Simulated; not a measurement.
# ZnCa2N2, r2SCAN: a self-consistent calculation at fixed positions

Program: an electronic-structure code (development build), plane waves with its own PAW datasets. The cell matches entry 1005002 of the Crystallography Open Database, at 1.032 times its volume per atom.

## Input

Lengths are in Å, energies in eV and positions fractional. Keys for the starting density, mixing and convergence are left out.

```yaml
crystal:
  lattice:
    - [0.0, 3.62184, 0.0]
    - [3.62184, 0.0, 0.0]
    - [1.81092, 1.81092, -6.396866]
  atoms:
    - { symbol: Zn, position: [0.0, 0.0, 0.0] }
    - { symbol: Ca, position: [0.336, 0.336, 0.328] }
    - { symbol: Ca, position: [0.664, 0.664, 0.672] }
    - { symbol: "N", position: [0.1455, 0.1455, 0.709] }
    - { symbol: "N", position: [0.8545, 0.8545, 0.291] }
kpoints:
  mp_grid: { grid: [5, 5, 3], shift: [0.5, 0.5, 0.0] }
magnetization:
  spin_polarized: false
scf:
  occupations: { method: fermi_dirac }
  lower_state_search: "off"
hamiltonian:
  pseudopotentials: { kind: paw }
  xc: r2scan
basis:
  ecutwfc: 500
```

## Result

- Free energy: -7742.9205 eV per cell, -1548.5841 eV per atom (its zero depends on the PAW datasets)
- Energy extrapolated to zero smearing: -7742.9202 eV per cell
- Valence electrons: 42
- k-points at the start of the run: 24
- Spin: not polarised

Electrons near each atom are the smooth valence density's integral over a sphere (radii in Å: Zn 1.40, Ca 1.40, N 1.02). The spheres may overlap, only waves up to 11 Å⁻¹ are summed, and the values aren't ionic charges.

| Atom | Electrons |
|---|---|
| Zn 1 | 11.87 |
| Ca 2 | 8.53 |
| Ca 3 | 8.53 |
| N 4 | 4.81 |
| N 5 | 4.81 |

Long-wave Fourier components of the smooth valence density, as the integral over the cell of the density times exp(-iG·r), in electrons:

| h k l | d, Å | Re | Im |
|---|---|---|---|
| 0 0 1 | 6.397 | 0.39 | 0.00 |
| 0 1 0 | 3.485 | 7.45 | 0.00 |
| 0 1 1 | 3.485 | 7.45 | 0.00 |
| 1 0 0 | 3.485 | 7.45 | 0.00 |
| 1 0 1 | 3.485 | 7.45 | 0.00 |
| 0 0 2 | 3.198 | -4.70 | 0.00 |
| 0 1 2 | 2.761 | 12.5 | 0.00 |
| 0 1 -1 | 2.761 | 12.5 | 0.00 |
| 1 0 2 | 2.761 | 12.5 | 0.00 |
| 1 0 -1 | 2.761 | 12.5 | 0.00 |
| 1 1 1 | 2.561 | 23.3 | 0.00 |
| 1 -1 0 | 2.561 | 23.3 | 0.00 |
| 1 1 0 | 2.378 | 1.58 | 0.00 |
| 1 1 2 | 2.378 | 1.58 | 0.00 |

This state isn't known to be the ground state.
